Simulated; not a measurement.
# VNi3N, a composed functional: a self-consistent calculation at fixed positions

Program: an electronic-structure code (development build), plane waves with its own PAW datasets. The cell is a known structure type with other elements put in, at an estimated volume. It was generated, and needn't be a real material.

## Input

Lengths are in Å, energies in eV and positions fractional. Keys for the starting density, mixing and convergence are left out.

```yaml
crystal:
  lattice:
    - [3.646063, 0.0, 0.0]
    - [0.0, 3.646063, 0.0]
    - [0.0, 0.0, 3.646063]
  atoms:
    - { symbol: V, position: [0.0, 0.0, 0.0], spin: 2.0 }
    - { symbol: Ni, position: [0.0, 0.5, 0.5], spin: 2.0 }
    - { symbol: Ni, position: [0.5, 0.0, 0.5], spin: -2.0 }
    - { symbol: Ni, position: [0.5, 0.5, 0.0], spin: -2.0 }
    - { symbol: "N", position: [0.5, 0.5, 0.5], spin: 0.0 }
kpoints:
  mp_grid: { grid: [3, 3, 3], shift: [0, 0, 0] }
magnetization:
  spin_polarized: true
scf:
  occupations: { method: cold, width: 0.0244 }
hamiltonian:
  pseudopotentials: { kind: paw }
  xc:
    exchange: pbe
    correlation: pbe
    exx: { coeff: 0.142, omega: 0.316 }
basis:
  ecutwfc: 420
```

## Result

The hybrid ran on the mesh above. Its free energy and density were then corrected to a 5×5×5 mesh, by adding the change that a PBE run showed between the two meshes.

- Free energy: -20810.5922 eV per cell, -4162.1184 eV per atom (its zero depends on the PAW datasets)
- Valence electrons: 72
- k-points at the start of the run: 6
- Spin: collinear
- Total spin moment of the cell: about 3.5 μB

Electrons near each atom are the smooth valence density's integral over a sphere (radii in Å: V 1.40, Ni 1.38, N 1.02). The spheres may overlap, only waves up to 11 Å⁻¹ are summed, and the values aren't ionic charges. The spin moments are the program's own, from other spheres that don't overlap.

| Atom | Electrons | Spin moment, μB |
|---|---|---|
| V 1 | 12.40 | 2.19 |
| Ni 2 | 18.79 | 0.16 |
| Ni 3 | 18.80 | 0.19 |
| Ni 4 | 18.80 | 0.19 |
| N 5 | 5.42 | 0.09 |

Long-wave Fourier components of the smooth valence density, as its integral over the cell times exp(-iG·r), in electrons:

| h k l | d, Å | Re | Im |
|---|---|---|---|
| 0 0 1 | 3.646 | -9.07 | 0.00 |
| 0 1 0 | 3.646 | -9.07 | 0.00 |
| 1 0 0 | 3.646 | -9.07 | 0.00 |
| 0 1 1 | 2.578 | -2.35 | 0.00 |
| 0 1 -1 | 2.578 | -2.35 | 0.00 |
| 1 0 1 | 2.578 | -2.35 | 0.00 |
| 1 0 -1 | 2.578 | -2.35 | 0.00 |
| 1 1 0 | 2.578 | -2.35 | 0.00 |
| 1 -1 0 | 2.578 | -2.35 | 0.00 |
| 1 1 1 | 2.105 | 36.6 | 0.00 |
| 1 1 -1 | 2.105 | 36.6 | 0.00 |
| 1 -1 1 | 2.105 | 36.6 | 0.00 |
| 1 -1 -1 | 2.105 | 36.6 | 0.00 |
| 0 0 2 | 1.823 | 35.8 | 0.00 |

This state isn't known to be the ground state.
